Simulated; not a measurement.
# La2S2Te, PBE: a self-consistent calculation at fixed positions

Program: an electronic-structure code (development build), plane waves with its own PAW datasets. The cell is a known structure type with other elements put in, then strained and with its atoms displaced. It was generated, and needn't be a real material.

## Input

Lengths are in Å, energies in eV and positions fractional. Keys for the starting density, mixing and convergence are left out.

```yaml
crystal:
  lattice:
    - [4.740248, -0.010178, -0.051583]
    - [-2.378939, 4.105587, 0.0254]
    - [-0.086096, -0.000754, 7.760908]
  atoms:
    - { symbol: La, position: [0.276064, 0.540667, 0.231601] }
    - { symbol: La, position: [0.659168, 0.313644, 0.741194] }
    - { symbol: S, position: [0.310154, 0.633948, 0.612723] }
    - { symbol: S, position: [0.684578, 0.322517, 0.337999] }
    - { symbol: Te, position: [0.961806, 0.992712, 0.976996] }
kpoints:
  mp_grid: { grid: [5, 5, 3], shift: [0.0, 0.5, 0.0] }
magnetization:
  spin_polarized: false
scf:
  occupations: { method: fermi_dirac }
  lower_state_search: "off"
hamiltonian:
  pseudopotentials: { kind: paw }
  xc: pbe
basis:
  ecutwfc: 420
```

## Result

- Free energy: -21293.6266 eV per cell, -4258.7253 eV per atom (its zero depends on the PAW datasets)
- Energy extrapolated to zero smearing: -21293.6266 eV per cell
- Valence electrons: 50
- k-points at the start of the run: 38
- Spin: not polarised

Electrons near each atom are the smooth valence density's integral over a sphere (radii in Å: La 1.40, S 1.32, Te 1.40). The spheres may overlap, only waves up to 11 Å⁻¹ are summed, and the values aren't ionic charges.

| Atom | Electrons |
|---|---|
| La 1 | 8.25 |
| La 2 | 8.14 |
| S 3 | 5.35 |
| S 4 | 5.42 |
| Te 5 | 14.28 |

Long-wave Fourier components of the smooth valence density, as its integral over the cell times exp(-iG·r), in electrons:

| h k l | d, Å | Re | Im |
|---|---|---|---|
| 0 0 1 | 7.760 | 8.05 | 1.06 |
| 1 -1 0 | 4.111 | 3.25 | 3.90 |
| 0 1 0 | 4.101 | -0.89 | -4.12 |
| 1 0 0 | 4.096 | 4.17 | 1.88 |
| 0 0 2 | 3.880 | -1.45 | 0.94 |
| 1 -1 -1 | 3.662 | 8.39 | 2.01 |
| 1 0 -1 | 3.651 | 17.5 | 2.64 |
| 0 1 -1 | 3.626 | 11.4 | -3.90 |
| 0 1 1 | 3.625 | 14.6 | 4.95 |
| 1 -1 1 | 3.605 | 17.9 | 1.95 |
| 1 0 1 | 3.594 | 7.32 | 2.43 |
| 1 -1 -2 | 2.849 | 7.61 | -0.18 |
| 1 0 -2 | 2.844 | 16.6 | -1.73 |
| 0 1 -2 | 2.819 | 10.3 | -0.09 |

This state isn't known to be the ground state.
